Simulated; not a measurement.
# Rh2BaP2, PBE with spin-orbit coupling: a self-consistent calculation at fixed positions

Program: an electronic-structure code (development build), plane waves with its own PAW datasets. The cell is a known structure type with other elements put in, then strained and with its atoms displaced. It was generated, and needn't be a real material.

## Input

Lengths are in Å, energies in eV and positions fractional. Keys for the starting density, mixing and convergence are left out.

```yaml
crystal:
  lattice:
    - [0.004086, 4.098884, -0.01527]
    - [4.083655, 0.004086, 0.005874]
    - [2.036765, 2.069956, -4.944668]
  atoms:
    - { symbol: Rh, position: [0.774869, 0.248492, 0.492745] }
    - { symbol: Rh, position: [0.276791, 0.817668, 0.470824] }
    - { symbol: Ba, position: [0.916013, 0.974119, 0.99837] }
    - { symbol: P, position: [0.440208, 0.39867, 0.252915] }
    - { symbol: P, position: [0.544172, 0.621144, 0.733142] }
kpoints:
  mp_grid: { grid: [5, 5, 4], shift: [0.0, 0.0, 0.5] }
magnetization:
  noncollinear: true
  spin_orbit: true
scf:
  occupations: { method: fermi_dirac }
hamiltonian:
  pseudopotentials: { kind: paw_fr }
  xc: pbe
basis:
  ecutwfc: 420
```

## Result

- Free energy: -20276.7919 eV per cell, -4055.3584 eV per atom (its zero depends on the PAW datasets)
- Energy extrapolated to zero smearing: -20276.7307 eV per cell
- Valence electrons: 54
- k-points at the start of the run: 50
- Spin: spinor wavefunctions, with every site's spin moment under 0.01 μB

Electrons near each atom are the smooth valence density's integral over a sphere (radii in Å: Rh 1.40, Ba 1.40, P 1.39). The spheres may overlap, only waves up to 11 Å⁻¹ are summed, and the values aren't ionic charges.

| Atom | Electrons |
|---|---|
| Rh 1 | 16.65 |
| Rh 2 | 16.83 |
| Ba 3 | 7.68 |
| P 4 | 5.30 |
| P 5 | 5.13 |

Long-wave Fourier components of the smooth valence density, as its integral over the cell times exp(-iG·r), in electrons:

| h k l | d, Å | Re | Im |
|---|---|---|---|
| 0 0 1 | 4.940 | -22.0 | -3.19 |
| 1 0 1 | 3.796 | 1.39 | 2.55 |
| 0 1 0 | 3.778 | 6.20 | -0.07 |
| 1 0 0 | 3.776 | -0.87 | 2.31 |
| 0 1 1 | 3.770 | -1.96 | 1.27 |
| 1 1 1 | 2.896 | -14.8 | 7.36 |
| 1 -1 0 | 2.890 | -14.3 | 0.54 |
| 1 0 2 | 2.577 | 6.83 | 1.77 |
| 0 1 -1 | 2.567 | -1.00 | 1.83 |
| 0 1 2 | 2.560 | 5.77 | 0.54 |
| 1 0 -1 | 2.558 | 4.28 | 0.78 |
| 1 -1 1 | 2.502 | 18.3 | 3.42 |
| 1 1 2 | 2.502 | 18.1 | -1.22 |
| 1 1 0 | 2.495 | 19.1 | -4.98 |

This state isn't known to be the ground state.
